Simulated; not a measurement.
# ClBi2O4Au, PBE with spin-orbit coupling: a self-consistent calculation at fixed positions

Program: an electronic-structure code (development build), plane waves with its own PAW datasets. The cell is a known structure type with other elements put in, then strained and with its atoms displaced. It was generated, and needn't be a real material.

## Input

Lengths are in Å, energies in eV and positions fractional. Keys for the starting density, mixing and convergence are left out.

```yaml
crystal:
  lattice:
    - [3.725773, -0.002323, -0.000366]
    - [-0.002323, 3.725723, 0.000758]
    - [-0.000846, 0.001753, 8.598836]
  atoms:
    - { symbol: Cl, position: [0.009329, 0.046989, 0.484878] }
    - { symbol: Bi, position: [0.545364, 0.430698, 0.733275] }
    - { symbol: Bi, position: [0.471052, 0.492467, 0.259047] }
    - { symbol: O, position: [0.530342, 0.002849, 0.852221] }
    - { symbol: O, position: [0.945701, 0.50675, 0.858983] }
    - { symbol: O, position: [0.53078, 0.961528, 0.152781] }
    - { symbol: O, position: [0.000311, 0.490457, 0.169615] }
    - { symbol: Au, position: [0.012708, 0.010735, 0.018373] }
kpoints:
  mp_grid: { grid: [5, 5, 2], shift: [0.0, 0.0, 0.0] }
magnetization:
  noncollinear: true
  spin_orbit: true
scf:
  occupations: { method: fermi_dirac }
hamiltonian:
  pseudopotentials: { kind: paw_fr }
  xc: pbe
basis:
  ecutwfc: 420
```

## Result

- Free energy: -41403.4333 eV per cell, -5175.4292 eV per atom (its zero depends on the PAW datasets)
- Energy extrapolated to zero smearing: -41403.3572 eV per cell
- Valence electrons: 80
- k-points at the start of the run: 26
- Spin: spinor wavefunctions, with every site's spin moment under 0.01 μB

Electrons near each atom are the smooth valence density's integral over a sphere (radii in Å: Cl 1.28, Bi 1.40, O 0.95, Au 1.40). The spheres may overlap, only waves up to 11 Å⁻¹ are summed, and the values aren't ionic charges.

| Atom | Electrons |
|---|---|
| Cl 1 | 6.21 |
| Bi 2 | 13.42 |
| Bi 3 | 13.35 |
| O 4 | 5.74 |
| O 5 | 5.76 |
| O 6 | 5.77 |
| O 7 | 5.82 |
| Au 8 | 17.78 |

Long-wave Fourier components of the smooth valence density, as its integral over the cell times exp(-iG·r), in electrons:

| h k l | d, Å | Re | Im |
|---|---|---|---|
| 0 0 1 | 8.599 | 22.2 | -3.37 |
| 0 0 2 | 4.299 | -8.49 | -2.53 |
| 1 0 0 | 3.726 | -0.53 | 3.12 |
| 0 1 0 | 3.726 | -0.43 | -5.67 |
| 0 1 1 | 3.419 | 14.1 | 0.86 |
| 1 0 -1 | 3.419 | 15.2 | 3.42 |
| 1 0 1 | 3.418 | 4.44 | -1.13 |
| 0 1 -1 | 3.418 | 6.84 | 1.89 |
| 0 0 3 | 2.866 | -5.29 | -1.77 |
| 0 1 2 | 2.816 | 28.1 | -0.26 |
| 1 0 -2 | 2.816 | 28.5 | -1.49 |
| 1 0 2 | 2.815 | 26.4 | -3.52 |
| 0 1 -2 | 2.815 | 27.9 | 3.21 |
| 1 -1 0 | 2.636 | 9.33 | -1.87 |

This state isn't known to be the ground state.
